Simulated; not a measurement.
# LaBi2Mg4I, r2SCAN: a self-consistent calculation at fixed positions

Program: an electronic-structure code (development build), plane waves with its own PAW datasets. The cell is a known structure type with other elements put in, at an estimated volume. It was generated, and needn't be a real material.

## Input

Lengths are in Å, energies in eV and positions fractional. Keys for the starting density, mixing and convergence are left out.

```yaml
crystal:
  lattice:
    - [4.299947, 0.0, 0.0]
    - [0.0, 4.299947, 0.0]
    - [0.0, 0.0, 10.377477]
  atoms:
    - { symbol: La, position: [0.0, 0.0, 0.0] }
    - { symbol: Bi, position: [0.5, 0.5, 0.7344] }
    - { symbol: Bi, position: [0.5, 0.5, 0.2656] }
    - { symbol: Mg, position: [0.5, 0.0, 0.847] }
    - { symbol: Mg, position: [0.0, 0.5, 0.847] }
    - { symbol: Mg, position: [0.5, 0.0, 0.153] }
    - { symbol: Mg, position: [0.0, 0.5, 0.153] }
    - { symbol: I, position: [0.0, 0.0, 0.5] }
kpoints:
  mp_grid: { grid: [4, 4, 2], shift: [0.5, 0.5, 0.5] }
magnetization:
  spin_polarized: false
scf:
  occupations: { method: fermi_dirac, width: 0.0275 }
  lower_state_search: "off"
hamiltonian:
  pseudopotentials: { kind: paw }
  xc: r2scan
basis:
  ecutwfc: 500
```

## Result

- Free energy: -46310.1021 eV per cell, -5788.7628 eV per atom (its zero depends on the PAW datasets)
- Energy extrapolated to zero smearing: -46310.0926 eV per cell
- Valence electrons: 98
- k-points at the start of the run: 3
- Spin: not polarised

Electrons near each atom are the smooth valence density's integral over a sphere (radii in Å: La 1.40, Bi 1.40, Mg 1.40, I 1.40). The spheres may overlap, only waves up to 11 Å⁻¹ are summed, and the values aren't ionic charges.

| Atom | Electrons |
|---|---|
| La 1 | 8.88 |
| Bi 2 | 13.23 |
| Bi 3 | 13.23 |
| Mg 4 | 9.66 |
| Mg 5 | 9.66 |
| Mg 6 | 9.66 |
| Mg 7 | 9.66 |
| I 8 | 15.06 |

Long-wave Fourier components of the smooth valence density, as its integral over the cell times exp(-iG·r), in electrons:

| h k l | d, Å | Re | Im |
|---|---|---|---|
| 0 0 1 | 10.377 | 12.9 | 0.00 |
| 0 0 2 | 5.189 | -13.2 | 0.00 |
| 0 1 0 | 4.300 | -1.88 | 0.00 |
| 1 0 0 | 4.300 | -1.88 | 0.00 |
| 0 1 1 | 3.972 | -4.55 | 0.00 |
| 0 1 -1 | 3.972 | -4.55 | 0.00 |
| 1 0 1 | 3.972 | -4.55 | 0.00 |
| 1 0 -1 | 3.972 | -4.55 | 0.00 |
| 0 0 3 | 3.459 | -30.6 | 0.00 |
| 0 1 2 | 3.311 | 32.8 | 0.00 |
| 0 1 -2 | 3.311 | 32.8 | 0.00 |
| 1 0 2 | 3.311 | 32.8 | 0.00 |
| 1 0 -2 | 3.311 | 32.8 | 0.00 |
| 1 1 0 | 3.041 | 1.88 | 0.00 |

This state isn't known to be the ground state.
